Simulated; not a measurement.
# Cs, PBE: a self-consistent calculation at fixed positions

Program: an electronic-structure code (development build), plane waves with its own PAW datasets. The system is an isolated atom, molecule or cluster in a periodic box.

## Input

Lengths are in Å, energies in eV and positions fractional. Keys for the starting density, mixing and convergence are left out.

```yaml
crystal:
  lattice:
    - [7.501685, 0.0, 0.0]
    - [0.0, 7.501685, 0.0]
    - [0.0, 0.0, 7.501685]
  atoms:
    - { symbol: Cs, position: [0.5, 0.5, 0.5], spin: 1.0 }
kpoints:
  mp_grid: { grid: [1, 1, 1], shift: [0.0, 0.0, 0.0] }
magnetization:
  spin_polarized: true
scf:
  occupations: { method: methfessel_paxton, width: 0.0267 }
hamiltonian:
  pseudopotentials: { kind: paw }
  xc: pbe
basis:
  ecutwfc: 420
```

## Result

- Free energy: -5670.6717 eV per cell, -5670.6717 eV per atom (its zero depends on the PAW datasets)
- Energy extrapolated to zero smearing: -5670.6717 eV per cell
- Valence electrons: 9
- k-points at the start of the run: 1
- Spin: collinear
- Total spin moment of the cell: about 1.0 μB

Electrons near each atom are the smooth valence density's integral over a sphere (radii in Å: Cs 1.40). The spheres may overlap, only waves up to 11 Å⁻¹ are summed, and the values aren't ionic charges. The spin moments are the program's own, from other spheres that don't overlap.

| Atom | Electrons | Spin moment, μB |
|---|---|---|
| Cs 1 | 6.65 | 0.57 |

Long-wave Fourier components of the smooth valence density, as its integral over the cell times exp(-iG·r), in electrons:

| h k l | d, Å | Re | Im |
|---|---|---|---|
| 0 0 1 | 7.502 | -7.05 | 0.00 |
| 0 1 0 | 7.502 | -7.05 | 0.00 |
| 1 0 0 | 7.502 | -7.05 | 0.00 |
| 0 1 1 | 5.304 | 5.91 | 0.00 |
| 0 1 -1 | 5.304 | 5.91 | 0.00 |
| 1 0 1 | 5.304 | 5.91 | 0.00 |
| 1 0 -1 | 5.304 | 5.91 | 0.00 |
| 1 1 0 | 5.304 | 5.91 | 0.00 |
| 1 -1 0 | 5.304 | 5.91 | 0.00 |
| 1 1 1 | 4.331 | -5.05 | 0.00 |
| 1 1 -1 | 4.331 | -5.05 | 0.00 |
| 1 -1 1 | 4.331 | -5.05 | 0.00 |
| 1 -1 -1 | 4.331 | -5.05 | 0.00 |
| 0 0 2 | 3.751 | 4.34 | 0.00 |

This state isn't known to be the ground state.
